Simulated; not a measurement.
# Si6Ag4Li6, a composed functional: a self-consistent calculation at fixed positions

Program: an electronic-structure code (development build), plane waves with its own PAW datasets. The cell is a known structure type with other elements put in, at an estimated volume, with no exact symmetry. It was generated, and needn't be a real material.

## Input

Lengths are in Å, energies in eV and positions fractional. Keys for the starting density, mixing and convergence are left out.

```yaml
crystal:
  lattice:
    - [6.24427909, -0.00459683, 0.00182236]
    - [-0.00459683, 6.16962208, 0.03095581]
    - [0.0018547, 0.03151273, 6.25437837]
  atoms:
    - { symbol: Si, position: [0.263909, 0.214212, 0.251696] }
    - { symbol: Si, position: [0.261223, 0.257805, 0.759522] }
    - { symbol: Si, position: [0.756652, 0.819356, 0.714381] }
    - { symbol: Si, position: [0.733051, 0.723654, 0.223149] }
    - { symbol: Ag, position: [0.015378, 0.96853, 0.00385] }
    - { symbol: Ag, position: [0.444736, 0.027884, 0.535675] }
    - { symbol: Ag, position: [0.502086, 0.475651, 0.007119] }
    - { symbol: Ag, position: [0.9892, 0.527975, 0.443305] }
    - { symbol: Li, position: [0.998663, 0.007906, 0.501006] }
    - { symbol: Li, position: [0.485182, 0.992668, 0.020365] }
    - { symbol: Li, position: [0.475045, 0.500623, 0.548475] }
    - { symbol: Li, position: [0.008012, 0.458032, 0.988591] }
    - { symbol: Si, position: [0.220522, 0.738729, 0.258135] }
    - { symbol: Si, position: [0.75096, 0.240172, 0.774205] }
    - { symbol: Li, position: [0.746285, 0.244309, 0.238394] }
    - { symbol: Li, position: [0.315944, 0.734229, 0.766764] }
kpoints:
  mp_grid: { grid: [3, 3, 3], shift: [0.5, 0.0, 0.0] }
magnetization:
  spin_polarized: false
scf:
  occupations: { method: fermi_dirac }
  lower_state_search: "off"
hamiltonian:
  pseudopotentials: { kind: paw }
  xc: { exchange: slater, correlation: pbe }
basis:
  ecutwfc: 420
```

## Result

- Free energy: -34382.2935 eV per cell, -2148.8933 eV per atom (its zero depends on the PAW datasets)
- Energy extrapolated to zero smearing: -34382.2285 eV per cell
- Valence electrons: 118
- k-points at the start of the run: 14
- Spin: not polarised

Electrons near each atom are the smooth valence density's integral over a sphere (radii in Å: Si 1.40, Ag 1.40, Li 1.40). The spheres may overlap, only waves up to 11 Å⁻¹ are summed, and the values aren't ionic charges.

| Atom | Electrons |
|---|---|
| Si 1 | 3.25 |
| Si 2 | 3.34 |
| Si 3 | 3.15 |
| Si 4 | 3.18 |
| Ag 5 | 18.25 |
| Ag 6 | 18.39 |
| Ag 7 | 18.28 |
| Ag 8 | 18.29 |
| Li 9 | 3.04 |
| Li 10 | 3.06 |
| Li 11 | 2.94 |
| Li 12 | 2.96 |
| Si 13 | 3.36 |
| Si 14 | 3.14 |
| Li 15 | 2.84 |
| Li 16 | 2.98 |

Long-wave Fourier components of the smooth valence density, as its integral over the cell times exp(-iG·r), in electrons:

| h k l | d, Å | Re | Im |
|---|---|---|---|
| 0 0 1 | 6.254 | 2.33 | -2.75 |
| 1 0 0 | 6.244 | -0.24 | -6.56 |
| 0 1 0 | 6.169 | 1.04 | -0.15 |
| 1 0 1 | 4.420 | 0.95 | -6.40 |
| 1 0 -1 | 4.418 | -2.31 | 12.5 |
| 0 1 1 | 4.414 | 0.65 | 8.38 |
| 1 -1 0 | 4.392 | 1.59 | -16.4 |
| 1 1 0 | 4.385 | 0.46 | 2.66 |
| 0 1 -1 | 4.370 | -2.60 | -8.67 |
| 1 -1 -1 | 3.606 | 46.1 | 1.63 |
| 1 1 1 | 3.603 | 47.8 | 4.73 |
| 1 -1 1 | 3.583 | 41.1 | 5.86 |
| 1 1 -1 | 3.578 | 46.3 | 1.41 |
| 0 0 2 | 3.127 | 43.9 | -0.44 |

This state isn't known to be the ground state.
